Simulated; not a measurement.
# Mo2P2O9, PBE: a self-consistent calculation at fixed positions

Program: an electronic-structure code (development build), plane waves with its own PAW datasets. The cell is a crystal's, with a point defect. It was generated, and needn't be a real material.

## Input

Lengths are in Å, energies in eV and positions fractional. Keys for the starting density, mixing and convergence are left out.

```yaml
crystal:
  lattice:
    - [3.566506, 3.611334, -0.063357]
    - [3.665088, -3.712534, 0.011175]
    - [3.424545, 0.018984, -6.391612]
  atoms:
    - { symbol: Mo, position: [0.735125, 0.253332, 0.495842] }
    - { symbol: Mo, position: [0.269059, 0.747027, 0.007303] }
    - { symbol: P, position: [0.844885, 0.628403, 0.768598] }
    - { symbol: P, position: [0.611655, 0.839454, 0.270897] }
    - { symbol: O, position: [0.072262, 0.424892, 0.260843] }
    - { symbol: O, position: [0.418077, 0.074314, 0.759994] }
    - { symbol: O, position: [0.915371, 0.880055, 0.580182] }
    - { symbol: O, position: [0.084579, 0.553147, 0.852605] }
    - { symbol: O, position: [0.550549, 0.08448, 0.364097] }
    - { symbol: O, position: [0.795725, 0.370643, 0.729735] }
    - { symbol: O, position: [0.380666, 0.801844, 0.222175] }
    - { symbol: O, position: [0.553093, 0.531306, 0.954001] }
    - { symbol: O, position: [0.553316, 0.54824, 0.453846] }
kpoints:
  mp_grid: { grid: [4, 4, 3], shift: [0.5, 0.5, 0.5] }
magnetization:
  spin_polarized: false
scf:
  occupations: { method: fermi_dirac }
  lower_state_search: "off"
hamiltonian:
  pseudopotentials: { kind: paw }
  xc: pbe
basis:
  ecutwfc: 420
```

## Result

- Free energy: -16527.8539 eV per cell, -1271.3734 eV per atom (its zero depends on the PAW datasets)
- Energy extrapolated to zero smearing: -16527.7261 eV per cell
- Valence electrons: 92
- k-points at the start of the run: 24
- Spin: not polarised

Electrons near each atom are the smooth valence density's integral over a sphere (radii in Å: Mo 1.40, P 1.39, O 0.95). The spheres may overlap, only waves up to 11 Å⁻¹ are summed, and the values aren't ionic charges.

| Atom | Electrons |
|---|---|
| Mo 1 | 13.50 |
| Mo 2 | 13.22 |
| P 3 | 10.21 |
| P 4 | 8.68 |
| O 5 | 5.70 |
| O 6 | 5.68 |
| O 7 | 5.93 |
| O 8 | 5.86 |
| O 9 | 5.85 |
| O 10 | 5.96 |
| O 11 | 6.16 |
| O 12 | 5.94 |
| O 13 | 5.95 |

Long-wave Fourier components of the smooth valence density, as its integral over the cell times exp(-iG·r), in electrons:

| h k l | d, Å | Re | Im |
|---|---|---|---|
| 0 0 1 | 6.366 | -5.05 | 2.18 |
| 0 1 0 | 4.878 | -9.84 | 6.51 |
| 0 1 1 | 4.773 | -4.24 | 16.1 |
| 1 0 0 | 4.717 | -10.9 | 6.13 |
| 1 0 1 | 4.713 | -6.11 | -17.3 |
| 1 -1 0 | 3.660 | -26.4 | -1.77 |
| 1 1 1 | 3.614 | -3.52 | -5.09 |
| 0 1 -1 | 3.342 | -11.4 | 20.7 |
| 1 0 -1 | 3.258 | 6.36 | -29.0 |
| 1 0 2 | 3.254 | -5.21 | -3.35 |
| 0 1 2 | 3.243 | 0.71 | -3.87 |
| 1 -1 1 | 3.202 | 10.5 | 6.14 |
| 0 0 2 | 3.183 | 2.54 | 8.97 |
| 1 1 0 | 3.174 | 10.2 | -3.19 |

This state isn't known to be the ground state.
